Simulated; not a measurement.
# Cd2Sb2Ca, a composed functional: a self-consistent calculation at fixed positions

Program: an electronic-structure code (development build), plane waves with its own PAW datasets. The cell is strained, with displaced atoms. It was generated, and needn't be a real material.

## Input

Lengths are in Å, energies in eV and positions fractional. Keys for the starting density, mixing and convergence are left out.

```yaml
crystal:
  lattice:
    - [2.347367, 4.07853, -0.005889]
    - [-2.35946, 4.085512, -0.005818]
    - [-0.000117, -0.011045, 7.707085]
  atoms:
    - { symbol: Cd, position: [0.382261, 0.309466, 0.633832] }
    - { symbol: Cd, position: [0.675715, 0.633439, 0.418477] }
    - { symbol: Sb, position: [0.449731, 0.372746, 0.216468] }
    - { symbol: Sb, position: [0.673993, 0.682575, 0.76422] }
    - { symbol: Ca, position: [0.046912, 0.00057, 0.015514] }
kpoints:
  mp_grid: { grid: [3, 3, 1], shift: [0, 0, 0] }
magnetization:
  spin_polarized: false
scf:
  occupations: { method: fermi_dirac, width: 0.0383 }
hamiltonian:
  pseudopotentials: { kind: paw }
  xc:
    exchange: pbe
    correlation: pbe
    exx: [{ coeff: 0.295, omega: 0.96 }, { coeff: 0.059 }]
basis:
  ecutwfc: 420
```

## Result

The hybrid ran on the mesh above. Its free energy and density were then corrected to a 5×5×3 mesh, by adding the change that a PBE run showed between the two meshes.

- Free energy: -31313.4857 eV per cell, -6262.6971 eV per atom (its zero depends on the PAW datasets)
- Valence electrons: 80
- k-points at the start of the run: 5
- Spin: not polarised

Electrons near each atom are the smooth valence density's integral over a sphere (radii in Å: Cd 1.40, Sb 1.40, Ca 1.40). The spheres may overlap, only waves up to 11 Å⁻¹ are summed, and the values aren't ionic charges.

| Atom | Electrons |
|---|---|
| Cd 1 | 18.70 |
| Cd 2 | 18.82 |
| Sb 3 | 13.28 |
| Sb 4 | 13.25 |
| Ca 5 | 8.40 |

Long-wave Fourier components of the smooth valence density, as its integral over the cell times exp(-iG·r), in electrons:

| h k l | d, Å | Re | Im |
|---|---|---|---|
| 0 0 1 | 7.707 | -15.8 | 4.04 |
| 0 1 0 | 4.083 | -21.8 | -0.83 |
| 1 1 0 | 4.082 | -6.77 | -0.65 |
| 1 0 0 | 4.072 | -27.8 | 7.83 |
| 0 0 2 | 3.853 | -7.48 | -5.98 |
| 1 1 -1 | 3.612 | 15.2 | 14.9 |
| 0 1 -1 | 3.610 | 17.5 | -4.11 |
| 0 1 1 | 3.606 | 16.2 | 1.87 |
| 1 1 1 | 3.603 | 14.3 | -10.5 |
| 1 0 -1 | 3.603 | 15.1 | -5.87 |
| 1 0 1 | 3.599 | 18.6 | -7.33 |
| 1 1 -2 | 2.806 | -21.3 | -6.62 |
| 0 1 -2 | 2.804 | 33.7 | 6.14 |
| 1 0 -2 | 2.801 | 34.9 | -5.60 |

This state isn't known to be the ground state.
